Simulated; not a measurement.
# F6ReNa, PBE +U with spin-orbit coupling: a self-consistent calculation at fixed positions

Program: an electronic-structure code (development build), plane waves with its own PAW datasets. The cell is a known structure type with other elements put in, at an estimated volume. It was generated, and needn't be a real material.

## Input

Lengths are in Å, energies in eV and positions fractional. Keys for the starting density, mixing and convergence are left out.

```yaml
crystal:
  lattice:
    - [3.746647, 2.163132, 2.589046]
    - [-3.746647, 2.163132, 2.589046]
    - [0.0, -4.326253, 2.589046]
  atoms:
    - { symbol: F, position: [0.1926, 0.9201, 0.2905] }
    - { symbol: F, position: [0.2905, 0.1926, 0.9201] }
    - { symbol: F, position: [0.9201, 0.2905, 0.1926] }
    - { symbol: F, position: [0.8074, 0.0799, 0.7095] }
    - { symbol: F, position: [0.7095, 0.8074, 0.0799] }
    - { symbol: F, position: [0.0799, 0.7095, 0.8074] }
    - { symbol: Re, position: [0.0, 0.0, 0.0], spin: 2, spin_axis: [0.0, -0.85808, 0.51352] }
    - { symbol: Na, position: [0.5, 0.5, 0.5] }
kpoints:
  mp_grid: { grid: [4, 4, 4], shift: [0.0, 0.0, 0.0] }
magnetization:
  noncollinear: true
  spin_orbit: true
scf:
  occupations: { method: fermi_dirac }
hamiltonian:
  pseudopotentials: { kind: paw_fr }
  xc: pbe
  hubbard:
    projectors: all-electron-ortho-atomic
    sites: [{ species: Re, l: d, u_eff: 3.18 }]
basis:
  ecutwfc: 420
```

## Result

- Free energy: -17228.6359 eV per cell, -2153.5795 eV per atom (its zero depends on the PAW datasets)
- Energy extrapolated to zero smearing: -17228.6354 eV per cell
- Valence electrons: 66
- k-points at the start of the run: 36
- Spin: spinor wavefunctions
- Total spin moment of the cell: about (0.0, 0.0, 1.8) μB

Electrons near each atom are the smooth valence density's integral over a sphere (radii in Å: F 0.96, Re 1.40, Na 1.40). The spheres may overlap, only waves up to 11 Å⁻¹ are summed, and the values aren't ionic charges. The spin moments are the program's own, under a smooth weight round each atom that overlaps its neighbours', so an atom can show some of a neighbour's spin and they needn't add up to the total.

| Atom | Electrons | Spin moment (x, y, z), μB |
|---|---|---|
| F 1 | 6.84 | 0.01, -0.01, 0.21 |
| F 2 | 6.84 | 0.00, 0.01, 0.21 |
| F 3 | 6.84 | -0.01, -0.01, 0.21 |
| F 4 | 6.84 | 0.01, -0.01, 0.21 |
| F 5 | 6.84 | 0.00, 0.01, 0.21 |
| F 6 | 6.84 | -0.01, -0.01, 0.21 |
| Re 7 | 16.27 | 0.00, 0.00, 1.15 |
| Na 8 | 8.02 | 0.00, 0.00, 0.00 |

Eigenvalues of the Hubbard occupation matrices (spin and orbital together):

- Re 7 5d: 0.26 0.27 0.28 0.32 0.34 0.34 0.36 0.36 0.97 0.98

Long-wave Fourier components of the smooth valence density, as its integral over the cell times exp(-iG·r), in electrons:

| h k l | d, Å | Re | Im |
|---|---|---|---|
| 0 1 0 | 4.980 | 16.4 | 0.00 |
| 1 0 0 | 4.980 | 16.4 | 0.00 |
| 0 0 1 | 4.980 | 16.4 | 0.00 |
| 0 1 -1 | 3.747 | 16.6 | 0.00 |
| 1 0 -1 | 3.747 | 16.6 | 0.00 |
| 1 -1 0 | 3.747 | 16.6 | 0.00 |
| 1 1 0 | 3.332 | 15.7 | 0.00 |
| 0 1 1 | 3.332 | 15.7 | 0.00 |
| 1 0 1 | 3.332 | 15.7 | 0.00 |
| 1 1 -1 | 2.994 | 6.95 | 0.00 |
| 1 -1 1 | 2.994 | 6.95 | 0.00 |
| 1 -1 -1 | 2.994 | 6.95 | 0.00 |
| 1 1 1 | 2.589 | -24.1 | 0.00 |
| 0 2 0 | 2.490 | 2.02 | 0.00 |

This state isn't known to be the ground state.
